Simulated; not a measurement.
# Bi4Ce2Au2, a composed functional: a self-consistent calculation at fixed positions

Program: an electronic-structure code (development build), plane waves with its own PAW datasets. The cell is disordered. It was generated, and needn't be a real material.

## Input

Lengths are in Å, energies in eV and positions fractional. Keys for the starting density, mixing and convergence are left out.

```yaml
crystal:
  lattice:
    - [6.138001, -0.233835, 0.126662]
    - [-0.954766, 5.253805, -0.904956]
    - [-0.233012, 1.862001, 6.413441]
  atoms:
    - { symbol: Bi, position: [0.676662, 0.221927, 0.217682] }
    - { symbol: Bi, position: [0.075863, 0.36191, 0.978873] }
    - { symbol: Ce, position: [0.979351, 0.795317, 0.225263] }
    - { symbol: Ce, position: [0.813098, 0.013128, 0.662526] }
    - { symbol: Bi, position: [0.453725, 0.652006, 0.162174] }
    - { symbol: Bi, position: [0.319652, 0.009743, 0.858691] }
    - { symbol: Au, position: [0.337857, 0.706099, 0.55306] }
    - { symbol: Au, position: [0.29415, 0.222746, 0.437417] }
kpoints:
  mp_grid: { grid: [3, 4, 3], shift: [0.5, 0.5, 0.5] }
magnetization:
  spin_polarized: false
scf:
  occupations: { method: fermi_dirac, width: 0.0988 }
  lower_state_search: "off"
hamiltonian:
  pseudopotentials: { kind: paw }
  xc: { exchange: rpw86, correlation: lyp }
basis:
  ecutwfc: 420
```

## Result

- Free energy: -89545.4335 eV per cell, -11193.1792 eV per atom (its zero depends on the PAW datasets)
- Energy extrapolated to zero smearing: -89545.1668 eV per cell
- Valence electrons: 122
- k-points at the start of the run: 18
- Spin: not polarised

Electrons near each atom are the smooth valence density's integral over a sphere (radii in Å: Bi 1.40, Ce 1.40, Au 1.40). The spheres may overlap, only waves up to 11 Å⁻¹ are summed, and the values aren't ionic charges.

| Atom | Electrons |
|---|---|
| Bi 1 | 13.13 |
| Bi 2 | 13.14 |
| Ce 3 | 9.50 |
| Ce 4 | 9.37 |
| Bi 5 | 13.14 |
| Bi 6 | 13.11 |
| Au 7 | 17.94 |
| Au 8 | 17.99 |

Long-wave Fourier components of the smooth valence density, as its integral over the cell times exp(-iG·r), in electrons:

| h k l | d, Å | Re | Im |
|---|---|---|---|
| 0 0 1 | 6.637 | -5.15 | -14.2 |
| 1 0 0 | 5.998 | -12.4 | -30.1 |
| 0 1 0 | 5.253 | 8.60 | -4.78 |
| 1 -1 0 | 4.455 | -4.82 | 12.6 |
| 1 0 -1 | 4.451 | 2.15 | 5.91 |
| 1 0 1 | 4.449 | 20.3 | 16.7 |
| 0 1 1 | 4.367 | -9.18 | 8.03 |
| 0 1 -1 | 3.909 | -0.22 | -15.9 |
| 1 -1 -1 | 3.876 | -2.46 | 5.09 |
| 1 1 0 | 3.588 | 5.08 | -3.18 |
| 1 -1 1 | 3.544 | -12.7 | -5.26 |
| 0 0 2 | 3.319 | 6.14 | -5.63 |
| 1 1 1 | 3.263 | 2.98 | -16.1 |
| 1 1 -1 | 3.059 | -15.0 | -2.37 |

This state isn't known to be the ground state.
